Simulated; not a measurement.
# Tl2Na2, r2SCAN: a self-consistent calculation at fixed positions

Program: an electronic-structure code (development build), plane waves with its own PAW datasets. The cell is a known structure type with other elements put in, at an estimated volume, with no exact symmetry. It was generated, and needn't be a real material.

## Input

Lengths are in Å, energies in eV and positions fractional. Keys for the starting density, mixing and convergence are left out.

```yaml
crystal:
  lattice:
    - [0.01309328, 3.64608398, 3.61594014]
    - [3.63346935, 7.547e-05, 3.62895894]
    - [3.61583885, 3.64147129, 0.01770596]
  atoms:
    - { symbol: Tl, position: [0.520657, 0.505975, 0.494423] }
    - { symbol: Tl, position: [0.764422, 0.754485, 0.740567] }
    - { symbol: Na, position: [0.986609, 0.98228, 0.005391] }
    - { symbol: Na, position: [0.251407, 0.273669, 0.248548] }
kpoints:
  mp_grid: { grid: [4, 4, 4], shift: [0.0, 0.5, 0.0] }
magnetization:
  spin_polarized: false
scf:
  occupations: { method: fermi_dirac }
  lower_state_search: "off"
hamiltonian:
  pseudopotentials: { kind: paw }
  xc: r2scan
basis:
  ecutwfc: 500
```

## Result

- Free energy: -25894.9393 eV per cell, -6473.7348 eV per atom (its zero depends on the PAW datasets)
- Energy extrapolated to zero smearing: -25894.9253 eV per cell
- Valence electrons: 44
- k-points at the start of the run: 32
- Spin: not polarised

Electrons near each atom are the smooth valence density's integral over a sphere (radii in Å: Tl 1.40, Na 1.40). The spheres may overlap, only waves up to 11 Å⁻¹ are summed, and the values aren't ionic charges.

| Atom | Electrons |
|---|---|
| Tl 1 | 11.36 |
| Tl 2 | 11.36 |
| Na 3 | 8.31 |
| Na 4 | 8.30 |

Long-wave Fourier components of the smooth valence density, as its integral over the cell times exp(-iG·r), in electrons:

| h k l | d, Å | Re | Im |
|---|---|---|---|
| 1 1 1 | 4.198 | -1.30 | 0.53 |
| 0 1 0 | 4.198 | -2.71 | 3.08 |
| 1 0 0 | 4.178 | -0.98 | 3.59 |
| 0 0 1 | 4.170 | -2.28 | 1.21 |
| 1 0 1 | 3.644 | -0.04 | -0.17 |
| 0 1 1 | 3.618 | 0.05 | 1.26 |
| 1 1 0 | 3.614 | -0.11 | 2.10 |
| 1 -1 0 | 2.569 | 23.7 | -0.19 |
| 1 2 1 | 2.568 | 23.1 | -1.60 |
| 2 1 1 | 2.567 | 23.2 | -1.78 |
| 1 1 2 | 2.566 | 23.5 | -0.62 |
| 0 1 -1 | 2.564 | 23.6 | -0.99 |
| 1 0 -1 | 2.546 | 23.3 | -1.14 |
| 2 1 2 | 2.196 | 0.80 | 0.99 |

This state isn't known to be the ground state.
